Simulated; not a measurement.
# O8K3As4, PBE: a self-consistent calculation at fixed positions

Program: an electronic-structure code (development build), plane waves with its own PAW datasets. The cell is a crystal's, with a point defect. It was generated, and needn't be a real material.

## Input

Lengths are in Å, energies in eV and positions fractional. Keys for the starting density, mixing and convergence are left out.

```yaml
crystal:
  lattice:
    - [7.01301, -0.050522, 0.047547]
    - [-0.052847, 7.234002, -0.026247]
    - [0.03585, -0.01892, 5.31081]
  atoms:
    - { symbol: O, position: [0.281684, 0.053934, 0.255584] }
    - { symbol: O, position: [0.719202, 0.953881, 0.742472] }
    - { symbol: O, position: [0.287403, 0.450181, 0.760272] }
    - { symbol: O, position: [0.719903, 0.553852, 0.243998] }
    - { symbol: K, position: [0.630048, 0.597778, 0.745777] }
    - { symbol: K, position: [0.360124, 0.084303, 0.744327] }
    - { symbol: K, position: [0.633274, 0.907492, 0.249291] }
    - { symbol: O, position: [0.263183, 0.755694, 0.01048] }
    - { symbol: O, position: [0.736326, 0.243296, 0.496637] }
    - { symbol: O, position: [0.751108, 0.24956, 0.002965] }
    - { symbol: O, position: [0.264733, 0.750857, 0.498097] }
    - { symbol: As, position: [0.143025, 0.86697, 0.25394] }
    - { symbol: As, position: [0.863919, 0.130631, 0.735781] }
    - { symbol: As, position: [0.139836, 0.621814, 0.75041] }
    - { symbol: As, position: [0.851446, 0.364536, 0.248292] }
kpoints:
  mp_grid: { grid: [3, 3, 4], shift: [0.5, 0.5, 0.5] }
magnetization:
  spin_polarized: false
scf:
  occupations: { method: fermi_dirac }
  lower_state_search: "off"
hamiltonian:
  pseudopotentials: { kind: paw }
  xc: pbe
basis:
  ecutwfc: 420
```

## Result

- Free energy: -28576.8920 eV per cell, -1905.1261 eV per atom (its zero depends on the PAW datasets)
- Energy extrapolated to zero smearing: -28576.7770 eV per cell
- Valence electrons: 135
- k-points at the start of the run: 18
- Spin: not polarised

Electrons near each atom are the smooth valence density's integral over a sphere (radii in Å: O 0.95, K 1.40, As 1.40). The spheres may overlap, only waves up to 11 Å⁻¹ are summed, and the values aren't ionic charges.

| Atom | Electrons |
|---|---|
| O 1 | 5.75 |
| O 2 | 5.84 |
| O 3 | 5.76 |
| O 4 | 5.74 |
| K 5 | 7.87 |
| K 6 | 7.88 |
| K 7 | 7.88 |
| O 8 | 5.79 |
| O 9 | 5.84 |
| O 10 | 5.86 |
| O 11 | 5.78 |
| As 12 | 15.84 |
| As 13 | 15.74 |
| As 14 | 15.39 |
| As 15 | 15.92 |

Long-wave Fourier components of the smooth valence density, as its integral over the cell times exp(-iG·r), in electrons:

| h k l | d, Å | Re | Im |
|---|---|---|---|
| 0 1 0 | 7.233 | 7.06 | 4.06 |
| 1 0 0 | 7.012 | 12.3 | 5.51 |
| 0 0 1 | 5.310 | -1.61 | 6.40 |
| 1 -1 0 | 5.071 | -38.2 | -0.41 |
| 1 1 0 | 4.999 | 31.0 | -7.88 |
| 0 1 -1 | 4.295 | -5.77 | 6.12 |
| 0 1 1 | 4.266 | 1.65 | -5.20 |
| 1 0 1 | 4.261 | 5.17 | -4.07 |
| 1 0 -1 | 4.206 | -5.24 | 2.87 |
| 1 -1 1 | 3.695 | -29.6 | 6.51 |
| 1 1 1 | 3.648 | -33.0 | -1.11 |
| 1 -1 -1 | 3.641 | 29.6 | -7.13 |
| 1 1 -1 | 3.631 | 31.1 | 0.04 |
| 0 2 0 | 3.617 | 0.60 | -5.99 |

This state isn't known to be the ground state.
